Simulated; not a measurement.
# Mg3SnB, a composed functional: a self-consistent calculation at fixed positions

Program: an electronic-structure code (development build), plane waves with its own PAW datasets. The cell is a known structure type with other elements put in, then strained and with its atoms displaced. It was generated, and needn't be a real material.

## Input

Lengths are in Å, energies in eV and positions fractional. Keys for the starting density, mixing and convergence are left out.

```yaml
crystal:
  lattice:
    - [4.253432, 0.058374, -0.052944]
    - [0.058374, 4.297892, -0.112921]
    - [-0.052944, -0.112921, 4.158742]
  atoms:
    - { symbol: Mg, position: [0.000307, 0.488564, 0.507199] }
    - { symbol: Mg, position: [0.515496, 0.995963, 0.499164] }
    - { symbol: Mg, position: [0.497878, 0.501173, 0.982618] }
    - { symbol: Sn, position: [0.982704, 0.001338, 0.002239] }
    - { symbol: B, position: [0.495743, 0.494554, 0.486031] }
kpoints:
  mp_grid: { grid: [4, 4, 4], shift: [0.5, 0.5, 0.5] }
magnetization:
  spin_polarized: false
scf:
  occupations: { method: fermi_dirac }
  lower_state_search: "off"
hamiltonian:
  pseudopotentials: { kind: paw }
  xc:
    exchange: { pbe: { weight: 1.0, kappa: 1.223, mu: 0.1522 } }
    correlation: pbe
basis:
  ecutwfc: 420
```

## Result

- Free energy: -11867.0094 eV per cell, -2373.4019 eV per atom (its zero depends on the PAW datasets)
- Energy extrapolated to zero smearing: -11866.9977 eV per cell
- Valence electrons: 47
- k-points at the start of the run: 32
- Spin: not polarised

Electrons near each atom are the smooth valence density's integral over a sphere (radii in Å: Mg 1.40, Sn 1.40, B 1.15). The spheres may overlap, only waves up to 11 Å⁻¹ are summed, and the values aren't ionic charges.

| Atom | Electrons |
|---|---|
| Mg 1 | 9.45 |
| Mg 2 | 9.42 |
| Mg 3 | 9.51 |
| Sn 4 | 12.39 |
| B 5 | 2.98 |

Long-wave Fourier components of the smooth valence density, as its integral over the cell times exp(-iG·r), in electrons:

| h k l | d, Å | Re | Im |
|---|---|---|---|
| 0 1 0 | 4.292 | 0.04 | -0.48 |
| 1 0 0 | 4.251 | -0.01 | 1.74 |
| 0 0 1 | 4.153 | -0.06 | 0.88 |
| 0 1 -1 | 3.067 | 2.71 | 1.50 |
| 1 1 0 | 3.061 | 2.70 | 0.99 |
| 1 0 -1 | 3.007 | 2.52 | 0.56 |
| 1 -1 0 | 2.982 | 2.56 | 2.48 |
| 1 0 1 | 2.936 | 2.41 | -0.26 |
| 0 1 1 | 2.909 | 2.40 | -0.75 |
| 1 1 -1 | 2.532 | 25.3 | 0.38 |
| 1 -1 1 | 2.445 | 24.8 | -0.07 |
| 1 1 1 | 2.402 | 24.6 | 0.90 |
| 1 -1 -1 | 2.400 | 24.5 | -0.63 |
| 0 2 0 | 2.146 | 24.1 | 1.02 |

This state isn't known to be the ground state.
